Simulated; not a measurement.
# Li2SiZn, PBE: a self-consistent calculation at fixed positions

Program: an electronic-structure code (development build), plane waves with its own PAW datasets. The cell is a known structure type with other elements put in, then strained and with its atoms displaced. It was generated, and needn't be a real material.

## Input

Lengths are in Å, energies in eV and positions fractional. Keys for the starting density, mixing and convergence are left out.

```yaml
crystal:
  lattice:
    - [0.004606, 3.145035, 3.180606]
    - [3.112857, 0.045321, 3.139891]
    - [3.097785, 3.089248, 0.060393]
  atoms:
    - { symbol: Li, position: [0.203517, 0.239857, 0.28708] }
    - { symbol: Li, position: [0.738005, 0.733669, 0.748086] }
    - { symbol: Si, position: [0.011603, 0.974681, 0.022677] }
    - { symbol: Zn, position: [0.501856, 0.46087, 0.52368] }
kpoints:
  mp_grid: { grid: [5, 5, 5], shift: [0.5, 0.0, 0.5] }
magnetization:
  spin_polarized: false
scf:
  occupations: { method: fermi_dirac, width: 0.0195 }
  lower_state_search: "off"
hamiltonian:
  pseudopotentials: { kind: paw }
  xc: pbe
basis:
  ecutwfc: 420
```

## Result

- Free energy: -4364.6505 eV per cell, -1091.1626 eV per atom (its zero depends on the PAW datasets)
- Energy extrapolated to zero smearing: -4364.6487 eV per cell
- Valence electrons: 22
- k-points at the start of the run: 63
- Spin: not polarised

Electrons near each atom are the smooth valence density's integral over a sphere (radii in Å: Li 1.40, Si 1.40, Zn 1.40). The spheres may overlap, only waves up to 11 Å⁻¹ are summed, and the values aren't ionic charges.

| Atom | Electrons |
|---|---|
| Li 1 | 2.94 |
| Li 2 | 2.93 |
| Si 3 | 3.06 |
| Zn 4 | 11.09 |

Long-wave Fourier components of the smooth valence density, as its integral over the cell times exp(-iG·r), in electrons:

| h k l | d, Å | Re | Im |
|---|---|---|---|
| 1 1 1 | 3.632 | -7.40 | -0.86 |
| 1 0 0 | 3.625 | -7.12 | 0.07 |
| 0 1 0 | 3.562 | -7.38 | -1.99 |
| 0 0 1 | 3.539 | -7.99 | 1.19 |
| 1 1 0 | 3.129 | 5.87 | 1.08 |
| 0 1 1 | 3.103 | 5.91 | 0.96 |
| 1 0 1 | 3.093 | 5.74 | -1.91 |
| 2 1 1 | 2.236 | 10.1 | 1.53 |
| 1 2 1 | 2.210 | 9.70 | 3.00 |
| 1 0 -1 | 2.196 | 9.82 | 1.82 |
| 1 -1 0 | 2.195 | 9.84 | -1.48 |
| 1 1 2 | 2.187 | 10.0 | -0.32 |
| 0 1 -1 | 2.165 | 9.36 | 3.23 |
| 2 2 1 | 1.903 | -5.71 | -1.86 |

This state isn't known to be the ground state.
